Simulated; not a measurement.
# Al16P15Si, PBE: a self-consistent calculation at fixed positions

Program: an electronic-structure code (development build), plane waves with its own PAW datasets. The cell is a crystal's, with a point defect. It was generated, and needn't be a real material.

## Input

Lengths are in Å, energies in eV and positions fractional. Keys for the starting density, mixing and convergence are left out.

```yaml
crystal:
  lattice:
    - [-5.42980062, 5.42980062, 5.42980062]
    - [5.42980062, -5.42980062, 5.42980062]
    - [5.42980062, 5.42980062, -5.42980062]
  atoms:
    - { symbol: Al, position: [0.0, 0.0, 0.0] }
    - { symbol: Al, position: [0.0, 0.25, 0.75] }
    - { symbol: Al, position: [0.0, 0.5, 0.5] }
    - { symbol: Al, position: [0.0, 0.75, 0.25] }
    - { symbol: Al, position: [0.25, 0.0, 0.75] }
    - { symbol: Al, position: [0.25, 0.25, 0.5] }
    - { symbol: Al, position: [0.25, 0.5, 0.25] }
    - { symbol: Al, position: [0.25, 0.75, 0.0] }
    - { symbol: Al, position: [0.5, 0.0, 0.5] }
    - { symbol: Al, position: [0.5, 0.25, 0.25] }
    - { symbol: Al, position: [0.5, 0.5, 0.0] }
    - { symbol: Al, position: [0.5, 0.75, 0.75] }
    - { symbol: Al, position: [0.75, 0.0, 0.25] }
    - { symbol: Al, position: [0.75, 0.25, 0.0] }
    - { symbol: Al, position: [0.75, 0.5, 0.75] }
    - { symbol: Al, position: [0.75, 0.75, 0.5] }
    - { symbol: P, position: [0.25, 0.25, 0.25] }
    - { symbol: P, position: [0.25, 0.5, 0.0] }
    - { symbol: P, position: [0.25, 0.75, 0.75] }
    - { symbol: P, position: [0.25, 0.0, 0.5] }
    - { symbol: P, position: [0.5, 0.25, 0.0] }
    - { symbol: P, position: [0.5, 0.5, 0.75] }
    - { symbol: P, position: [0.5, 0.75, 0.5] }
    - { symbol: P, position: [0.5, 0.0, 0.25] }
    - { symbol: P, position: [0.75, 0.25, 0.75] }
    - { symbol: P, position: [0.75, 0.5, 0.5] }
    - { symbol: P, position: [0.75, 0.75, 0.25] }
    - { symbol: P, position: [0.75, 0.0, 0.0] }
    - { symbol: P, position: [0.0, 0.25, 0.5] }
    - { symbol: P, position: [0.0, 0.5, 0.25] }
    - { symbol: P, position: [0.0, 0.75, 0.0] }
    - { symbol: Si, position: [0.0, 0.0, 0.75], spin: 1.0 }
kpoints:
  mp_grid: { grid: [3, 3, 3], shift: [0.5, 0.5, 0.5] }
magnetization:
  spin_polarized: true
scf:
  occupations: { method: fermi_dirac }
hamiltonian:
  pseudopotentials: { kind: paw }
  xc: pbe
basis:
  ecutwfc: 420
```

## Result

- Free energy: -20588.0798 eV per cell, -643.3775 eV per atom (its zero depends on the PAW datasets)
- Energy extrapolated to zero smearing: -20587.9779 eV per cell
- Valence electrons: 127
- k-points at the start of the run: 4
- Spin: collinear, with every site's spin moment under 0.01 μB

Electrons near each atom are the smooth valence density's integral over a sphere (radii in Å: Al 1.40, P 1.39, Si 1.40). The spheres may overlap, only waves up to 11 Å⁻¹ are summed, and the values aren't ionic charges.

| Atom | Electrons |
|---|---|
| Al 1 | 2.40 |
| Al 2 | 2.40 |
| Al 3 | 2.37 |
| Al 4 | 2.37 |
| Al 5 | 2.40 |
| Al 6 | 2.37 |
| Al 7 | 2.37 |
| Al 8 | 2.37 |
| Al 9 | 2.37 |
| Al 10 | 2.37 |
| Al 11 | 2.37 |
| Al 12 | 2.37 |
| Al 13 | 2.37 |
| Al 14 | 2.37 |
| Al 15 | 2.37 |
| Al 16 | 2.40 |
| P 17 | 4.79 |
| P 18 | 4.79 |
| P 19 | 4.79 |
| P 20 | 4.79 |
| P 21 | 4.79 |
| P 22 | 4.80 |
| P 23 | 4.79 |
| P 24 | 4.80 |
| P 25 | 4.79 |
| P 26 | 4.79 |
| P 27 | 4.79 |
| P 28 | 4.79 |
| P 29 | 4.79 |
| P 30 | 4.80 |
| P 31 | 4.79 |
| Si 32 | 3.64 |

Long-wave Fourier components of the smooth valence density, as its integral over the cell times exp(-iG·r), in electrons:

| h k l | d, Å | Re | Im |
|---|---|---|---|
| 0 0 1 | 7.679 | 0.00 | -0.91 |
| 0 1 0 | 7.679 | -0.91 | 0.00 |
| 0 1 -1 | 7.679 | 0.00 | 0.91 |
| 1 0 0 | 7.679 | -0.91 | 0.00 |
| 1 0 -1 | 7.679 | 0.00 | 0.91 |
| 1 -1 0 | 7.679 | -0.91 | 0.00 |
| 1 1 -1 | 5.430 | 0.00 | 0.86 |
| 1 -1 1 | 5.430 | 0.00 | -0.86 |
| 1 -1 -1 | 5.430 | 0.00 | 0.86 |
| 0 1 1 | 4.433 | 0.02 | -0.84 |
| 0 1 -2 | 4.433 | 0.84 | 0.02 |
| 1 0 1 | 4.433 | 0.02 | -0.84 |
| 1 0 -2 | 4.433 | 0.84 | 0.02 |
| 1 -2 0 | 4.433 | -0.84 | -0.02 |

This state isn't known to be the ground state.
